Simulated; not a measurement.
# CoF6K, r2SCAN with spin-orbit coupling: a self-consistent calculation at fixed positions

Program: an electronic-structure code (development build), plane waves with its own PAW datasets. The cell is a known structure type with other elements put in, then strained and with its atoms displaced. It was generated, and needn't be a real material.

## Input

Lengths are in Å, energies in eV and positions fractional. Keys for the starting density, mixing and convergence are left out.

```yaml
crystal:
  lattice:
    - [4.999045, -0.01489, 0.111709]
    - [-0.639588, 4.93664, 0.048766]
    - [-0.513009, -0.640935, 4.876772]
  atoms:
    - { symbol: Co, position: [0.006055, 0.998847, 0.989607], spin: 3, spin_axis: [0.99975, -0.00298, 0.02234] }
    - { symbol: F, position: [0.69546, 0.78049, 0.107112] }
    - { symbol: F, position: [0.100044, 0.715967, 0.789764] }
    - { symbol: F, position: [0.782957, 0.104473, 0.715014] }
    - { symbol: F, position: [0.281145, 0.203884, 0.904806] }
    - { symbol: F, position: [0.883062, 0.271543, 0.197311] }
    - { symbol: F, position: [0.210175, 0.905894, 0.281558] }
    - { symbol: K, position: [0.501592, 0.519951, 0.512705] }
kpoints:
  mp_grid: { grid: [4, 4, 4], shift: [0.0, 0.0, 0.0] }
magnetization:
  noncollinear: true
  spin_orbit: true
scf:
  occupations: { method: fermi_dirac, width: 0.0572 }
hamiltonian:
  pseudopotentials: { kind: paw_fr }
  xc: r2scan
total_charge: -1
basis:
  ecutwfc: 500
```

## Result

- Free energy: -11528.4036 eV per cell, -1441.0505 eV per atom (its zero depends on the PAW datasets)
- Energy extrapolated to zero smearing: -11528.4036 eV per cell
- Valence electrons: 69
- k-points at the start of the run: 64
- Spin: spinor wavefunctions
- Total spin moment of the cell: about (1.0, 0.0, 0.0) μB

Electrons near each atom are the smooth valence density's integral over a sphere (radii in Å: Co 1.39, F 0.96, K 1.40). The spheres may overlap, only waves up to 11 Å⁻¹ are summed, and the values aren't ionic charges. The spin moments are the program's own, under a smooth weight round each atom that overlaps its neighbours', so an atom can show some of a neighbour's spin and they needn't add up to the total.

| Atom | Electrons | Spin moment (x, y, z), μB |
|---|---|---|
| Co 1 | 18.52 | 0.86, 0.00, 0.02 |
| F 2 | 6.69 | 0.04, 0.00, 0.00 |
| F 3 | 6.74 | 0.11, 0.00, 0.00 |
| F 4 | 6.71 | 0.04, 0.00, 0.00 |
| F 5 | 6.76 | 0.12, 0.00, 0.00 |
| F 6 | 6.71 | 0.09, 0.00, 0.00 |
| F 7 | 6.71 | 0.04, 0.00, 0.00 |
| K 8 | 7.81 | 0.00, 0.00, 0.00 |

Long-wave Fourier components of the smooth valence density, as its integral over the cell times exp(-iG·r), in electrons:

| h k l | d, Å | Re | Im |
|---|---|---|---|
| 1 0 0 | 4.934 | 17.3 | -0.07 |
| 0 1 0 | 4.901 | 19.1 | 0.72 |
| 0 0 1 | 4.895 | 19.1 | 1.18 |
| 1 -1 0 | 3.752 | 16.0 | -0.01 |
| 0 1 -1 | 3.687 | 16.4 | -1.03 |
| 1 0 -1 | 3.656 | 15.9 | -1.92 |
| 1 0 1 | 3.318 | 20.2 | 0.55 |
| 0 1 1 | 3.276 | 20.0 | -1.07 |
| 1 1 0 | 3.255 | 20.8 | -2.13 |
| 1 -1 1 | 3.002 | 13.5 | -0.42 |
| 1 -1 -1 | 2.954 | 13.1 | -1.31 |
| 1 1 -1 | 2.907 | 14.4 | -1.87 |
| 1 1 1 | 2.549 | -15.9 | -0.31 |
| 2 0 0 | 2.467 | 0.13 | -2.32 |

A later search on this cell and these settings reached a state 1.2 meV per atom lower, so the state above isn't the ground state.
